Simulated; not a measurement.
# Sr2Cu3S2O2, r2SCAN +U: a self-consistent calculation at fixed positions

Program: an electronic-structure code (development build), plane waves with its own PAW datasets. The cell is strained, with displaced atoms. It was generated, and needn't be a real material.

## Input

Lengths are in Å, energies in eV and positions fractional. Keys for the starting density, mixing and convergence are left out.

```yaml
crystal:
  lattice:
    - [0.100561, 3.993041, -0.001959]
    - [3.951841, 0.100561, 0.04876]
    - [1.912899, 2.051353, -8.987877]
  atoms:
    - { symbol: Sr, position: [0.581049, 0.580182, 0.809823] }
    - { symbol: Sr, position: [0.373917, 0.325047, 0.177728] }
    - { symbol: Cu, position: [0.97322, 0.064327, 0.000923] }
    - { symbol: S, position: [0.109751, 0.143477, 0.645242] }
    - { symbol: S, position: [0.823128, 0.730369, 0.313189] }
    - { symbol: Cu, position: [0.264357, 0.781705, 0.471004] }
    - { symbol: Cu, position: [0.768808, 0.257862, 0.50676] }
    - { symbol: O, position: [0.074172, 0.545163, 0.003147] }
    - { symbol: O, position: [0.507621, 0.008436, 0.989684] }
kpoints:
  mp_grid: { grid: [5, 5, 2], shift: [0.5, 0.0, 0.0] }
magnetization:
  spin_polarized: true
scf:
  occupations: { method: fermi_dirac }
hamiltonian:
  pseudopotentials: { kind: paw }
  xc: r2scan
  hubbard:
    projectors: all-electron-ortho-atomic
    sites:
      - { species: Cu, l: d, u_eff: 2.51 }
      - { species: S, l: p, u_eff: 0.0 }
    v: [{ species: [Cu, S], l: [d, p], v: 0.31, r_cut: 2.476 }]
basis:
  ecutwfc: 500
```

## Result

- Free energy: -29958.5278 eV per cell, -3328.7253 eV per atom (its zero depends on the PAW datasets)
- Energy extrapolated to zero smearing: -29958.5047 eV per cell
- Valence electrons: 101
- k-points at the start of the run: 26
- Spin: collinear, with every site's spin moment under 0.01 μB

Electrons near each atom are the smooth valence density's integral over a sphere (radii in Å: Sr 1.40, Cu 1.40, S 1.32, O 0.95). The spheres may overlap, only waves up to 11 Å⁻¹ are summed, and the values aren't ionic charges.

| Atom | Electrons |
|---|---|
| Sr 1 | 8.09 |
| Sr 2 | 8.23 |
| Cu 3 | 18.91 |
| S 4 | 5.56 |
| S 5 | 5.44 |
| Cu 6 | 18.48 |
| Cu 7 | 18.78 |
| O 8 | 5.69 |
| O 9 | 5.70 |

Long-wave Fourier components of the smooth valence density, as its integral over the cell times exp(-iG·r), in electrons:

| h k l | d, Å | Re | Im |
|---|---|---|---|
| 0 0 1 | 9.009 | -4.62 | -2.86 |
| 0 0 2 | 4.505 | 46.5 | 3.02 |
| 1 0 1 | 3.897 | 3.24 | -0.73 |
| 1 0 0 | 3.893 | 10.7 | 0.20 |
| 0 1 0 | 3.876 | 11.1 | -7.08 |
| 0 1 1 | 3.836 | 9.87 | -5.89 |
| 0 1 -1 | 3.337 | 6.45 | -4.75 |
| 1 0 2 | 3.326 | 17.0 | -2.74 |
| 1 0 -1 | 3.320 | 13.6 | 0.28 |
| 0 1 2 | 3.261 | 4.17 | -8.05 |
| 0 0 3 | 3.003 | -7.33 | -4.33 |
| 1 1 1 | 2.880 | -10.9 | 11.7 |
| 1 1 0 | 2.756 | 32.2 | -7.34 |
| 1 -1 0 | 2.737 | -12.5 | 5.74 |

A later search on this cell and these settings reached a state 1.2 meV per atom lower, so the state above isn't the ground state.
